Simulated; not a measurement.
# Hf4C4, a composed functional: a self-consistent calculation at fixed positions

Program: an electronic-structure code (development build), plane waves with its own PAW datasets. The cell is strained, with displaced atoms. It was generated, and needn't be a real material.

## Input

Lengths are in Å, energies in eV and positions fractional. Keys for the starting density, mixing and convergence are left out.

```yaml
crystal:
  lattice:
    - [-2.189173, -0.007362, 2.18874]
    - [2.178859, -4.37661, 2.193151]
    - [2.243088, 4.426115, 2.227932]
  atoms:
    - { symbol: Hf, position: [0.022437, 0.998842, 0.012508] }
    - { symbol: Hf, position: [0.007577, 0.47254, 0.487804] }
    - { symbol: Hf, position: [0.523611, 0.009867, 0.494105] }
    - { symbol: Hf, position: [0.506056, 0.495546, 0.006572] }
    - { symbol: C, position: [0.98354, 0.250229, 0.749812] }
    - { symbol: C, position: [0.979059, 0.74056, 0.253956] }
    - { symbol: C, position: [0.50561, 0.251555, 0.256828] }
    - { symbol: C, position: [0.499864, 0.756605, 0.759612] }
kpoints:
  mp_grid: { grid: [6, 4, 4], shift: [0.0, 0.0, 0.0] }
magnetization:
  spin_polarized: false
scf:
  occupations: { method: tetrahedron }
  lower_state_search: "off"
hamiltonian:
  pseudopotentials: { kind: paw }
  xc: { exchange: rpbe, correlation: lyp }
basis:
  ecutwfc: 420
```

## Result

- Free energy: -63899.4218 eV per cell, -7987.4277 eV per atom (its zero depends on the PAW datasets)
- Valence electrons: 120
- k-points at the start of the run: 52
- Spin: not polarised

Electrons near each atom are the smooth valence density's integral over a sphere (radii in Å: Hf 1.40, C 1.06). The spheres may overlap, only waves up to 11 Å⁻¹ are summed, and the values aren't ionic charges.

| Atom | Electrons |
|---|---|
| Hf 1 | 24.80 |
| Hf 2 | 24.87 |
| Hf 3 | 24.85 |
| Hf 4 | 24.81 |
| C 5 | 4.23 |
| C 6 | 4.22 |
| C 7 | 4.40 |
| C 8 | 4.07 |

Long-wave Fourier components of the smooth valence density, as its integral over the cell times exp(-iG·r), in electrons:

| h k l | d, Å | Re | Im |
|---|---|---|---|
| 0 0 1 | 5.136 | -0.05 | -5.20 |
| 0 1 0 | 5.059 | 0.19 | -5.65 |
| 0 1 -1 | 4.401 | -0.01 | 4.40 |
| 0 1 1 | 3.126 | -0.59 | 4.37 |
| 1 0 0 | 3.096 | -0.01 | 0.68 |
| 0 1 -2 | 2.672 | -0.01 | -1.58 |
| 1 0 -1 | 2.655 | -0.42 | -2.10 |
| 1 0 1 | 2.648 | -0.38 | -4.42 |
| 1 1 0 | 2.644 | 0.14 | -0.93 |
| 0 2 -1 | 2.640 | 1.07 | 1.34 |
| 1 -1 0 | 2.638 | 0.00 | 1.40 |
| 0 0 2 | 2.568 | 53.6 | 0.35 |
| 1 1 -1 | 2.538 | 53.1 | -4.11 |
| 0 2 0 | 2.530 | 52.4 | 4.38 |

This state isn't known to be the ground state.
